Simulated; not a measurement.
# Y3Ga3Mg3, PBE: a self-consistent calculation at fixed positions

Program: an electronic-structure code (development build), plane waves with its own PAW datasets. The cell is a slab in vacuum. It was generated, and needn't be a real material.

## Input

Lengths are in Å, energies in eV and positions fractional. Keys for the starting density, mixing and convergence are left out.

```yaml
crystal:
  lattice:
    - [7.259618, 0.0, 0.0]
    - [0.010319, -4.395947, 0.0]
    - [0.0, 0.0, 14.928936]
  atoms:
    - { symbol: "Y", position: [0.693245, 0.51204, 0.124324] }
    - { symbol: "Y", position: [0.844984, 0.495011, 0.358843] }
    - { symbol: "Y", position: [0.273458, 0.482541, 0.177618] }
    - { symbol: Ga, position: [0.44376, 0.025677, 0.083576] }
    - { symbol: Ga, position: [0.925593, 0.045907, 0.234555] }
    - { symbol: Ga, position: [0.448265, 0.539575, 0.36691] }
    - { symbol: Mg, position: [0.589116, 0.000535, 0.272402] }
    - { symbol: Mg, position: [0.162961, 0.987204, 0.382906] }
    - { symbol: Mg, position: [0.039127, 0.011375, 0.056821] }
kpoints:
  mp_grid: { grid: [3, 4, 1], shift: [0.5, 0.0, 0.0] }
magnetization:
  spin_polarized: false
scf:
  occupations: { method: fermi_dirac }
  lower_state_search: "off"
hamiltonian:
  pseudopotentials: { kind: paw }
  xc: pbe
basis:
  ecutwfc: 420
```

## Result

- Free energy: -28665.3009 eV per cell, -3185.0334 eV per atom (its zero depends on the PAW datasets)
- Energy extrapolated to zero smearing: -28665.1443 eV per cell
- Valence electrons: 102
- k-points at the start of the run: 7
- Spin: not polarised

Electrons near each atom are the smooth valence density's integral over a sphere (radii in Å: Y 1.40, Ga 1.40, Mg 1.40). The spheres may overlap, only waves up to 11 Å⁻¹ are summed, and the values aren't ionic charges.

| Atom | Electrons |
|---|---|
| Y 1 | 8.86 |
| Y 2 | 8.88 |
| Y 3 | 8.88 |
| Ga 4 | 12.05 |
| Ga 5 | 12.14 |
| Ga 6 | 11.91 |
| Mg 7 | 9.12 |
| Mg 8 | 8.83 |
| Mg 9 | 8.80 |

Long-wave Fourier components of the smooth valence density, as its integral over the cell times exp(-iG·r), in electrons:

| h k l | d, Å | Re | Im |
|---|---|---|---|
| 0 0 1 | 14.929 | 9.78 | -73.5 |
| 0 0 2 | 7.465 | -15.9 | -2.81 |
| 1 0 0 | 7.260 | -5.71 | -0.57 |
| 1 0 1 | 6.529 | 1.72 | 4.05 |
| 1 0 -1 | 6.529 | -4.38 | -4.41 |
| 1 0 2 | 5.204 | -0.35 | -7.96 |
| 1 0 -2 | 5.204 | -1.27 | -11.7 |
| 0 0 3 | 4.976 | 12.1 | -21.3 |
| 0 1 0 | 4.396 | 13.0 | -2.61 |
| 0 1 1 | 4.217 | 11.4 | -11.5 |
| 0 1 -1 | 4.217 | 15.9 | 2.67 |
| 1 0 3 | 4.105 | -13.5 | 8.22 |
| 1 0 -3 | 4.105 | 11.6 | -8.14 |
| 0 1 2 | 3.788 | -4.53 | -8.43 |

This state isn't known to be the ground state.
